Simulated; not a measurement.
# Ce3GaBr3, PBE: a self-consistent calculation at fixed positions

Program: an electronic-structure code (development build), plane waves with its own PAW datasets. The cell is strained, with displaced atoms. It was generated, and needn't be a real material.

## Input

Lengths are in Å, energies in eV and positions fractional. Keys for the starting density, mixing and convergence are left out.

```yaml
crystal:
  lattice:
    - [6.112444, -0.058872, 0.007993]
    - [-0.058872, 6.0524, 0.00957]
    - [0.007993, 0.00957, 6.085944]
  atoms:
    - { symbol: Ce, position: [0.470232, 0.481886, 0.000807] }
    - { symbol: Ce, position: [0.036031, 0.542478, 0.528946] }
    - { symbol: Ce, position: [0.522385, 0.010725, 0.507587] }
    - { symbol: Ga, position: [0.501985, 0.503047, 0.440865] }
    - { symbol: Br, position: [0.489991, 0.949207, 0.950108] }
    - { symbol: Br, position: [0.971244, 0.520746, 0.979721] }
    - { symbol: Br, position: [0.022738, 0.988277, 0.475995] }
kpoints:
  mp_grid: { grid: [3, 3, 3], shift: [0.0, 0.0, 0.0] }
magnetization:
  spin_polarized: false
scf:
  occupations: { method: fermi_dirac }
  lower_state_search: "off"
hamiltonian:
  pseudopotentials: { kind: paw }
  xc: pbe
basis:
  ecutwfc: 420
```

## Result

- Free energy: -31866.5356 eV per cell, -4552.3622 eV per atom (its zero depends on the PAW datasets)
- Energy extrapolated to zero smearing: -31866.0752 eV per cell
- Valence electrons: 70
- k-points at the start of the run: 14
- Spin: not polarised

Electrons near each atom are the smooth valence density's integral over a sphere (radii in Å: Ce 1.40, Ga 1.40, Br 1.40). The spheres may overlap, only waves up to 11 Å⁻¹ are summed, and the values aren't ionic charges.

| Atom | Electrons |
|---|---|
| Ce 1 | 9.37 |
| Ce 2 | 9.38 |
| Ce 3 | 9.36 |
| Ga 4 | 12.17 |
| Br 5 | 6.19 |
| Br 6 | 6.16 |
| Br 7 | 6.19 |

Long-wave Fourier components of the smooth valence density, as its integral over the cell times exp(-iG·r), in electrons:

| h k l | d, Å | Re | Im |
|---|---|---|---|
| 1 0 0 | 6.112 | -15.7 | -2.52 |
| 0 0 1 | 6.086 | -14.8 | -0.62 |
| 0 1 0 | 6.051 | -15.4 | 3.95 |
| 1 -1 0 | 4.342 | -0.60 | -0.39 |
| 1 0 1 | 4.318 | -0.80 | 3.72 |
| 1 0 -1 | 4.307 | -1.18 | -3.05 |
| 0 1 1 | 4.298 | -2.87 | 2.34 |
| 0 1 -1 | 4.284 | -1.42 | -3.91 |
| 1 1 0 | 4.259 | 0.27 | 4.45 |
| 1 -1 -1 | 3.535 | -2.11 | 7.92 |
| 1 -1 1 | 3.534 | -2.57 | -6.34 |
| 1 1 1 | 3.496 | -3.74 | -10.1 |
| 1 1 -1 | 3.483 | -3.26 | 3.79 |
| 2 0 0 | 3.056 | 31.0 | -1.16 |

This state isn't known to be the ground state.
